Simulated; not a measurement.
# NiN2CS2, a composed functional: a self-consistent calculation at fixed positions

Program: an electronic-structure code (development build), plane waves with its own PAW datasets. The cell is a crystal's, with a point defect. It was generated, and needn't be a real material.

## Input

Lengths are in Å, energies in eV and positions fractional. Keys for the starting density, mixing and convergence are left out.

```yaml
crystal:
  lattice:
    - [-0.025222, 3.575831, -0.129319]
    - [5.252497, -1.82453, 0.116435]
    - [1.791304, 0.19709, -5.726672]
  atoms:
    - { symbol: Ni, position: [0.973273, 0.966642, 0.015552], spin: 2.0 }
    - { symbol: "N", position: [0.891688, 0.736282, 0.841438], spin: 0.0 }
    - { symbol: "N", position: [0.112041, 0.251852, 0.148742], spin: 0.0 }
    - { symbol: C, position: [0.233553, 0.459393, 0.212303], spin: 0.0 }
    - { symbol: S, position: [0.609557, 0.218443, 0.744632], spin: 0.0 }
    - { symbol: S, position: [0.384303, 0.73526, 0.269555], spin: 0.0 }
kpoints:
  mp_grid: { grid: [5, 4, 3], shift: [0, 0, 0] }
magnetization:
  spin_polarized: true
scf:
  occupations: { method: fermi_dirac }
hamiltonian:
  pseudopotentials: { kind: paw }
  xc: { preset: r2scan0, exx: 0.351 }
total_charge: -2
basis:
  ecutwfc: 500
```

## Result

- Free energy: -8658.6213 eV per cell, -1443.1035 eV per atom (its zero depends on the PAW datasets)
- Energy extrapolated to zero smearing: -8658.6213 eV per cell
- Valence electrons: 46
- k-points at the start of the run: 31
- Spin: collinear
- Total spin moment of the cell: about 4.0 μB

Electrons near each atom are the smooth valence density's integral over a sphere (radii in Å: Ni 1.38, N 1.02, C 1.06, S 1.32). The spheres may overlap, only waves up to 11 Å⁻¹ are summed, and the values aren't ionic charges. The spin moments are the program's own, from other spheres that don't overlap.

| Atom | Electrons | Spin moment, μB |
|---|---|---|
| Ni 1 | 18.30 | 1.49 |
| N 2 | 4.58 | 1.31 |
| N 3 | 5.28 | 0.08 |
| C 4 | 4.70 | -0.02 |
| S 5 | 5.43 | 0.34 |
| S 6 | 6.02 | 0.03 |

Long-wave Fourier components of the smooth valence density, as its integral over the cell times exp(-iG·r), in electrons:

| h k l | d, Å | Re | Im |
|---|---|---|---|
| 0 0 1 | 5.733 | 21.5 | -4.11 |
| 0 1 0 | 5.014 | 12.6 | 2.38 |
| 0 1 1 | 4.472 | 15.2 | 4.79 |
| 1 -1 0 | 3.400 | 14.7 | 2.00 |
| 0 1 -1 | 3.326 | 13.2 | 0.74 |
| 1 0 0 | 3.326 | 15.1 | -0.01 |
| 1 0 1 | 3.106 | 7.59 | 0.17 |
| 1 -1 -1 | 2.962 | 5.80 | 2.18 |
| 1 -1 1 | 2.887 | 25.6 | -2.55 |
| 0 1 2 | 2.874 | 8.05 | 0.93 |
| 0 0 2 | 2.866 | 4.08 | -3.36 |
| 1 0 -1 | 2.692 | 23.2 | 3.17 |
| 0 2 1 | 2.590 | 11.0 | 2.84 |
| 0 2 0 | 2.507 | 3.55 | 4.35 |

This state isn't known to be the ground state.
